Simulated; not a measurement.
# S4OsInCd, r2SCAN with spin-orbit coupling: a self-consistent calculation at fixed positions

Program: an electronic-structure code (development build), plane waves with its own PAW datasets. The cell is a known structure type with other elements put in, at an estimated volume. It was generated, and needn't be a real material.

## Input

Lengths are in Å, energies in eV and positions fractional. Keys for the starting density, mixing and convergence are left out.

```yaml
crystal:
  lattice:
    - [3.886467, 0.0, 0.0]
    - [-1.943233, 3.36578, 0.0]
    - [0.0, 0.0, 12.632259]
  atoms:
    - { symbol: S, position: [0.0, 0.0, 0.342] }
    - { symbol: S, position: [0.3333, 0.6667, 0.102] }
    - { symbol: Os, position: [0.3333, 0.6667, 0.286], spin: 2, spin_axis: [0.0, 0.0, 1.0] }
    - { symbol: In, position: [0.3333, 0.6667, 0.804] }
    - { symbol: Cd, position: [0.0, 0.0, 0.537] }
    - { symbol: S, position: [0.6667, 0.3333, 0.923] }
    - { symbol: S, position: [0.3333, 0.6667, 0.611] }
kpoints:
  mp_grid: { grid: [5, 5, 2], shift: [0.0, 0.0, 0.0] }
magnetization:
  noncollinear: true
  spin_orbit: true
scf:
  occupations: { method: fermi_dirac, width: 0.0381 }
hamiltonian:
  pseudopotentials: { kind: paw_fr }
  xc: r2scan
basis:
  ecutwfc: 500
```

## Result

- Free energy: -28857.3600 eV per cell, -4122.4800 eV per atom (its zero depends on the PAW datasets)
- Energy extrapolated to zero smearing: -28857.3513 eV per cell
- Valence electrons: 73
- k-points at the start of the run: 30
- Spin: spinor wavefunctions, with every site's spin moment under 0.01 μB

Electrons near each atom are the smooth valence density's integral over a sphere (radii in Å: S 1.32, Os 1.40, In 1.40, Cd 1.40). The spheres may overlap, only waves up to 11 Å⁻¹ are summed, and the values aren't ionic charges.

| Atom | Electrons |
|---|---|
| S 1 | 5.65 |
| S 2 | 5.11 |
| Os 3 | 14.81 |
| In 4 | 11.37 |
| Cd 5 | 18.94 |
| S 6 | 5.10 |
| S 7 | 5.55 |

Long-wave Fourier components of the smooth valence density, as its integral over the cell times exp(-iG·r), in electrons:

| h k l | d, Å | Re | Im |
|---|---|---|---|
| 0 0 1 | 12.632 | -16.0 | -0.72 |
| 0 0 2 | 6.316 | -1.92 | 3.88 |
| 0 0 3 | 4.211 | -8.10 | 17.4 |
| 1 0 0 | 3.366 | 3.71 | -18.5 |
| 0 1 0 | 3.366 | 3.71 | 18.5 |
| 1 -1 0 | 3.366 | 3.69 | 18.5 |
| 1 0 1 | 3.252 | -19.6 | 2.80 |
| 1 0 -1 | 3.252 | -14.2 | 0.88 |
| 0 1 1 | 3.252 | -14.2 | -0.88 |
| 0 1 -1 | 3.252 | -19.6 | -2.80 |
| 1 -1 1 | 3.252 | -14.2 | -0.87 |
| 1 -1 -1 | 3.252 | -19.6 | -2.80 |
| 0 0 4 | 3.158 | 7.47 | -28.3 |
| 1 0 2 | 2.970 | 18.0 | 5.65 |

This state isn't known to be the ground state.
